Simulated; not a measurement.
# Ru2Ce2Si2, PBE: a self-consistent calculation at fixed positions

Program: an electronic-structure code (development build), plane waves with its own PAW datasets. The cell is strained, with displaced atoms. It was generated, and needn't be a real material.

## Input

Lengths are in Å, energies in eV and positions fractional. Keys for the starting density, mixing and convergence are left out.

```yaml
crystal:
  lattice:
    - [4.33794, 0.024629, 0.045363]
    - [0.024629, 4.271428, -0.082724]
    - [0.074513, -0.135883, 6.870038]
  atoms:
    - { symbol: Ru, position: [0.706259, 0.211966, 0.006909] }
    - { symbol: Ru, position: [0.262189, 0.72387, 0.99458] }
    - { symbol: Ce, position: [0.227947, 0.226242, 0.661805] }
    - { symbol: Ce, position: [0.72145, 0.752891, 0.325069] }
    - { symbol: Si, position: [0.243568, 0.262653, 0.164167] }
    - { symbol: Si, position: [0.780658, 0.748193, 0.839363] }
kpoints:
  mp_grid: { grid: [4, 4, 3], shift: [0.5, 0.0, 0.0] }
magnetization:
  spin_polarized: true
scf:
  occupations: { method: methfessel_paxton, width: 0.0117 }
hamiltonian:
  pseudopotentials: { kind: paw }
  xc: pbe
basis:
  ecutwfc: 420
```

## Result

- Free energy: -26183.6906 eV per cell, -4363.9484 eV per atom (its zero depends on the PAW datasets)
- Energy extrapolated to zero smearing: -26183.6906 eV per cell
- Valence electrons: 64
- k-points at the start of the run: 24
- Spin: collinear
- Total spin moment of the cell: about 1.8 μB

Electrons near each atom are the smooth valence density's integral over a sphere (radii in Å: Ru 1.40, Ce 1.40, Si 1.40). The spheres may overlap, only waves up to 11 Å⁻¹ are summed, and the values aren't ionic charges. The spin moments are the program's own, from other spheres that don't overlap.

| Atom | Electrons | Spin moment, μB |
|---|---|---|
| Ru 1 | 15.46 | -0.04 |
| Ru 2 | 15.42 | -0.05 |
| Ce 3 | 9.32 | 0.82 |
| Ce 4 | 9.35 | 0.73 |
| Si 5 | 3.82 | -0.01 |
| Si 6 | 3.80 | -0.01 |

Long-wave Fourier components of the smooth valence density, as its integral over the cell times exp(-iG·r), in electrons:

| h k l | d, Å | Re | Im |
|---|---|---|---|
| 0 0 1 | 6.865 | 22.7 | -0.57 |
| 1 0 0 | 4.337 | -4.11 | -0.51 |
| 0 1 0 | 4.269 | 1.90 | 0.27 |
| 1 0 1 | 3.703 | 4.76 | 2.15 |
| 0 1 -1 | 3.691 | -6.55 | 0.02 |
| 1 0 -1 | 3.631 | -12.1 | -1.96 |
| 0 1 1 | 3.563 | 6.81 | 1.18 |
| 0 0 2 | 3.433 | 14.1 | -0.66 |
| 1 1 0 | 3.061 | 6.97 | 4.00 |
| 1 -1 0 | 3.024 | -7.92 | 2.75 |
| 1 -1 1 | 2.812 | -20.0 | 1.49 |
| 1 1 -1 | 2.809 | 19.4 | 6.09 |
| 1 1 1 | 2.782 | 20.1 | 6.50 |
| 0 1 -2 | 2.728 | 9.46 | 0.28 |

This state isn't known to be the ground state. An open f shell has many self-consistent states, and a run often ends in a higher one.
